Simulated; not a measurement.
# Nb2Ir2H4La2, PBE: a self-consistent calculation at fixed positions

Program: an electronic-structure code (development build), plane waves with its own PAW datasets. The cell is a stack of two films. It was generated, and needn't be a real material.

## Input

Lengths are in Å, energies in eV and positions fractional. Keys for the starting density, mixing and convergence are left out.

```yaml
crystal:
  lattice:
    - [4.031372, -0.00377, 0.000239]
    - [-0.00377, 4.031673, 0.000737]
    - [0.000597, 0.001839, 10.049882]
  atoms:
    - { symbol: Nb, position: [0.193373, 0.204271, 0.256709] }
    - { symbol: Nb, position: [0.728373, 0.678594, 0.29822] }
    - { symbol: Ir, position: [0.637137, 0.251131, 0.124459] }
    - { symbol: Ir, position: [0.2763, 0.700731, 0.093334] }
    - { symbol: H, position: [0.067403, 0.666863, 0.633393] }
    - { symbol: H, position: [0.531934, 0.213042, 0.925904] }
    - { symbol: H, position: [0.532531, 0.206892, 0.617153] }
    - { symbol: H, position: [0.066152, 0.645126, 0.931644] }
    - { symbol: La, position: [0.065247, 0.224849, 0.508217] }
    - { symbol: La, position: [0.503393, 0.697568, 0.763885] }
kpoints:
  mp_grid: { grid: [5, 5, 2], shift: [0.5, 0.5, 0.5] }
magnetization:
  spin_polarized: false
scf:
  occupations: { method: fermi_dirac }
  lower_state_search: "off"
hamiltonian:
  pseudopotentials: { kind: paw }
  xc: pbe
basis:
  ecutwfc: 420
```

## Result

- Free energy: -45536.3282 eV per cell, -4553.6328 eV per atom (its zero depends on the PAW datasets)
- Energy extrapolated to zero smearing: -45536.1870 eV per cell
- Valence electrons: 86
- k-points at the start of the run: 25
- Spin: not polarised

Electrons near each atom are the smooth valence density's integral over a sphere (radii in Å: Nb 1.40, Ir 1.40, H 0.66, La 1.40). The spheres may overlap, only waves up to 11 Å⁻¹ are summed, and the values aren't ionic charges.

| Atom | Electrons |
|---|---|
| Nb 1 | 12.19 |
| Nb 2 | 11.54 |
| Ir 3 | 16.54 |
| Ir 4 | 16.23 |
| H 5 | 0.70 |
| H 6 | 0.60 |
| H 7 | 0.68 |
| H 8 | 0.64 |
| La 9 | 8.48 |
| La 10 | 8.16 |

Long-wave Fourier components of the smooth valence density, as its integral over the cell times exp(-iG·r), in electrons:

| h k l | d, Å | Re | Im |
|---|---|---|---|
| 0 0 1 | 10.050 | 12.1 | -31.6 |
| 0 0 2 | 5.025 | -11.6 | -19.9 |
| 0 1 0 | 4.032 | -6.77 | -1.72 |
| 1 0 0 | 4.031 | -8.78 | -5.13 |
| 0 1 1 | 3.742 | -11.0 | 6.20 |
| 1 0 1 | 3.742 | -12.3 | -3.86 |
| 1 0 -1 | 3.741 | -12.4 | -2.76 |
| 0 1 -1 | 3.741 | 4.49 | 3.86 |
| 0 0 3 | 3.350 | -7.34 | -7.35 |
| 0 1 2 | 3.145 | -4.04 | -1.96 |
| 1 0 2 | 3.145 | 0.44 | 2.00 |
| 1 0 -2 | 3.144 | 10.9 | -11.9 |
| 0 1 -2 | 3.144 | 6.55 | -4.15 |
| 1 -1 0 | 2.853 | -1.60 | 1.17 |

This state isn't known to be the ground state.
